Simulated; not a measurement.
# Li6P2O8, a composed functional: a self-consistent calculation at fixed positions

Program: an electronic-structure code (development build), plane waves with its own PAW datasets. The cell matches entry 9012500 of the Crystallography Open Database, at 1.045 times its volume per atom.

## Input

Lengths are in Å, energies in eV and positions fractional. Keys for the starting density, mixing and convergence are left out.

```yaml
crystal:
  lattice:
    - [6.206256, 0.0, 0.0]
    - [0.0, 5.317589, 0.0]
    - [0.0, 0.0, 4.927859]
  atoms:
    - { symbol: Li, position: [0.2481, 0.3277, 0.986] }
    - { symbol: Li, position: [0.2519, 0.6723, 0.486] }
    - { symbol: Li, position: [0.7519, 0.3277, 0.986] }
    - { symbol: Li, position: [0.7481, 0.6723, 0.486] }
    - { symbol: Li, position: [0.5, 0.8428, 0.9893] }
    - { symbol: Li, position: [0.0, 0.1572, 0.4893] }
    - { symbol: P, position: [0.0, 0.8243, 0.0] }
    - { symbol: P, position: [0.5, 0.1757, 0.5] }
    - { symbol: O, position: [0.20777, 0.68676, 0.8961] }
    - { symbol: O, position: [0.29223, 0.31324, 0.3961] }
    - { symbol: O, position: [0.79223, 0.68676, 0.8961] }
    - { symbol: O, position: [0.70777, 0.31324, 0.3961] }
    - { symbol: O, position: [0.0, 0.1052, 0.9004] }
    - { symbol: O, position: [0.5, 0.8948, 0.4004] }
    - { symbol: O, position: [0.5, 0.1814, 0.8172] }
    - { symbol: O, position: [0.0, 0.8186, 0.3172] }
kpoints:
  mp_grid: { grid: [3, 4, 4], shift: [0.0, 0.0, 0.0] }
magnetization:
  spin_polarized: false
scf:
  occupations: { method: tetrahedron }
  lower_state_search: "off"
hamiltonian:
  pseudopotentials: { kind: paw }
  xc:
    exchange: { pbe: { weight: 1.0, kappa: 0.573, mu: 0.1223 } }
    correlation: { pbe: { weight: 1.0, beta: 0.0385 } }
basis:
  ecutwfc: 420
```

## Result

- Free energy: -7203.5960 eV per cell, -450.2248 eV per atom (its zero depends on the PAW datasets)
- Valence electrons: 76
- k-points at the start of the run: 18
- Spin: not polarised

Electrons near each atom are the smooth valence density's integral over a sphere (radii in Å: Li 1.40, P 1.39, O 0.95). The spheres may overlap, only waves up to 11 Å⁻¹ are summed, and the values aren't ionic charges.

| Atom | Electrons |
|---|---|
| Li 1 | 3.53 |
| Li 2 | 3.53 |
| Li 3 | 3.53 |
| Li 4 | 3.53 |
| Li 5 | 3.28 |
| Li 6 | 3.28 |
| P 7 | 9.23 |
| P 8 | 9.23 |
| O 9 | 5.86 |
| O 10 | 5.86 |
| O 11 | 5.86 |
| O 12 | 5.86 |
| O 13 | 5.86 |
| O 14 | 5.86 |
| O 15 | 5.89 |
| O 16 | 5.89 |

Long-wave Fourier components of the smooth valence density, as its integral over the cell times exp(-iG·r), in electrons:

| h k l | d, Å | Re | Im |
|---|---|---|---|
| 0 1 0 | 5.318 | 6.00 | 0.00 |
| 1 1 0 | 4.038 | 0.00 | 8.92 |
| 1 -1 0 | 4.038 | 0.00 | -8.92 |
| 1 0 1 | 3.859 | 8.98 | -0.36 |
| 1 0 -1 | 3.859 | 8.98 | 0.36 |
| 0 1 1 | 3.615 | 1.14 | 5.89 |
| 0 1 -1 | 3.615 | -1.14 | 5.89 |
| 1 1 1 | 3.123 | 2.16 | -0.58 |
| 1 1 -1 | 3.123 | 2.16 | 0.58 |
| 1 -1 1 | 3.123 | 2.16 | -0.58 |
| 1 -1 -1 | 3.123 | 2.16 | 0.58 |
| 2 0 0 | 3.103 | 1.77 | 0.00 |
| 2 1 0 | 2.680 | 22.0 | 0.00 |
| 2 -1 0 | 2.680 | 22.0 | 0.00 |

This state isn't known to be the ground state.
